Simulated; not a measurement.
# Al2Rh6, a composed functional: a self-consistent calculation at fixed positions

Program: an electronic-structure code (development build), plane waves with its own PAW datasets. The cell is a known structure type with other elements put in, at an estimated volume. It was generated, and needn't be a real material.

## Input

Lengths are in Å, energies in eV and positions fractional. Keys for the starting density, mixing and convergence are left out.

```yaml
crystal:
  lattice:
    - [2.504972, 4.338735, 0.0]
    - [-2.504972, 4.338735, 0.0]
    - [-2.504972, 1.446242, 4.816614]
  atoms:
    - { symbol: Al, position: [0.3333, 0.3334, 0.9999] }
    - { symbol: Al, position: [0.6667, 0.6666, 0.0001] }
    - { symbol: Rh, position: [0.078, 0.1773, 0.234] }
    - { symbol: Rh, position: [0.7447, 0.844, 0.234] }
    - { symbol: Rh, position: [0.4113, 0.5107, 0.234] }
    - { symbol: Rh, position: [0.922, 0.8227, 0.766] }
    - { symbol: Rh, position: [0.2553, 0.156, 0.766] }
    - { symbol: Rh, position: [0.5887, 0.4893, 0.766] }
kpoints:
  mp_grid: { grid: [3, 3, 2], shift: [0, 0, 0] }
magnetization:
  spin_polarized: false
scf:
  occupations: { method: gaussian, width: 0.1517 }
hamiltonian:
  pseudopotentials: { kind: paw }
  xc:
    exchange: pbe
    correlation: pbe
    exx: { coeff: 0.476, omega: 0.16 }
basis:
  ecutwfc: 420
```

## Result

The hybrid ran on the mesh above. Its free energy and density were then corrected to a 4×5×4 mesh, by adding the change that a PBE run showed between the two meshes.

- Free energy: -39504.9618 eV per cell, -4938.1202 eV per atom (its zero depends on the PAW datasets)
- Valence electrons: 108
- k-points at the start of the run: 10
- Spin: not polarised

Electrons near each atom are the smooth valence density's integral over a sphere (radii in Å: Al 1.40, Rh 1.40). The spheres may overlap, only waves up to 11 Å⁻¹ are summed, and the values aren't ionic charges.

| Atom | Electrons |
|---|---|
| Al 1 | 6.87 |
| Al 2 | 6.87 |
| Rh 3 | 16.76 |
| Rh 4 | 16.76 |
| Rh 5 | 16.75 |
| Rh 6 | 16.76 |
| Rh 7 | 16.76 |
| Rh 8 | 16.75 |

Long-wave Fourier components of the smooth valence density, as its integral over the cell times exp(-iG·r), in electrons:

| h k l | d, Å | Re | Im |
|---|---|---|---|
| 0 0 1 | 4.817 | 12.1 | 0.00 |
| 0 1 1 | 4.155 | -1.45 | 0.00 |
| 1 1 0 | 4.155 | -1.47 | 0.00 |
| 1 0 0 | 4.155 | -1.44 | 0.00 |
| 1 0 -1 | 3.720 | -1.20 | 0.00 |
| 1 1 1 | 3.720 | -1.18 | 0.00 |
| 0 1 0 | 3.720 | -1.15 | 0.00 |
| 0 1 2 | 2.776 | -0.40 | 0.00 |
| 1 1 -1 | 2.776 | -0.40 | 0.00 |
| 1 0 1 | 2.776 | -0.40 | 0.00 |
| 1 2 1 | 2.505 | -26.6 | 0.00 |
| 2 1 0 | 2.505 | -26.6 | 0.00 |
| 1 -1 -1 | 2.505 | -26.7 | 0.00 |
| 0 0 2 | 2.408 | -50.4 | 0.00 |

This state isn't known to be the ground state.
